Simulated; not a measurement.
# CaSi6, a composed functional: a self-consistent calculation at fixed positions

Program: an electronic-structure code (development build), plane waves with its own PAW datasets. The cell is a known structure type with other elements put in, at an estimated volume, with no exact symmetry. It was generated, and needn't be a real material.

## Input

Lengths are in Å, energies in eV and positions fractional. Keys for the starting density, mixing and convergence are left out.

```yaml
crystal:
  lattice:
    - [4.90328131, 0.02028047, 0.03351828]
    - [0.02028047, 4.83700005, 0.04892192]
    - [0.03351828, 0.04892192, 4.86569107]
  atoms:
    - { symbol: Ca, position: [0.511662, 0.499219, 0.484163] }
    - { symbol: Si, position: [0.039066, 0.000424, 0.301159] }
    - { symbol: Si, position: [0.978545, 0.998759, 0.712079] }
    - { symbol: Si, position: [0.332074, 0.987251, 0.991119] }
    - { symbol: Si, position: [0.729612, 0.983167, 0.039575] }
    - { symbol: Si, position: [0.985246, 0.278928, 0.993886] }
    - { symbol: Si, position: [0.018758, 0.72215, 0.03125] }
kpoints:
  mp_grid: { grid: [4, 4, 4], shift: [0.5, 0.0, 0.0] }
magnetization:
  spin_polarized: false
scf:
  occupations: { method: fermi_dirac }
  lower_state_search: "off"
hamiltonian:
  pseudopotentials: { kind: paw }
  xc:
    exchange: { pbe: { weight: 1.0, kappa: 0.567, mu: 0.1933 } }
    correlation: { pbe: { weight: 1.0, beta: 0.0326 } }
basis:
  ecutwfc: 420
```

## Result

- Free energy: -5598.9522 eV per cell, -799.8503 eV per atom (its zero depends on the PAW datasets)
- Energy extrapolated to zero smearing: -5598.8853 eV per cell
- Valence electrons: 34
- k-points at the start of the run: 32
- Spin: not polarised

Electrons near each atom are the smooth valence density's integral over a sphere (radii in Å: Ca 1.40, Si 1.40). The spheres may overlap, only waves up to 11 Å⁻¹ are summed, and the values aren't ionic charges.

| Atom | Electrons |
|---|---|
| Ca 1 | 8.35 |
| Si 2 | 5.27 |
| Si 3 | 5.04 |
| Si 4 | 4.80 |
| Si 5 | 5.54 |
| Si 6 | 5.07 |
| Si 7 | 5.31 |

Long-wave Fourier components of the smooth valence density, as its integral over the cell times exp(-iG·r), in electrons:

| h k l | d, Å | Re | Im |
|---|---|---|---|
| 1 0 0 | 4.903 | 0.94 | 0.58 |
| 0 0 1 | 4.865 | 1.19 | -1.61 |
| 0 1 0 | 4.836 | 1.78 | 0.47 |
| 1 0 1 | 3.477 | 7.45 | 0.21 |
| 0 1 1 | 3.465 | 8.42 | 0.69 |
| 1 1 0 | 3.457 | 8.17 | -0.44 |
| 1 0 -1 | 3.430 | 7.61 | -0.65 |
| 1 -1 0 | 3.429 | 7.52 | -0.36 |
| 0 1 -1 | 3.396 | 7.46 | -0.06 |
| 1 1 1 | 2.850 | -6.26 | 0.00 |
| 1 -1 -1 | 2.809 | -6.24 | 1.13 |
| 1 -1 1 | 2.796 | -6.87 | 0.11 |
| 1 1 -1 | 2.787 | -6.28 | 0.94 |
| 2 0 0 | 2.451 | 6.19 | -0.47 |

This state isn't known to be the ground state.
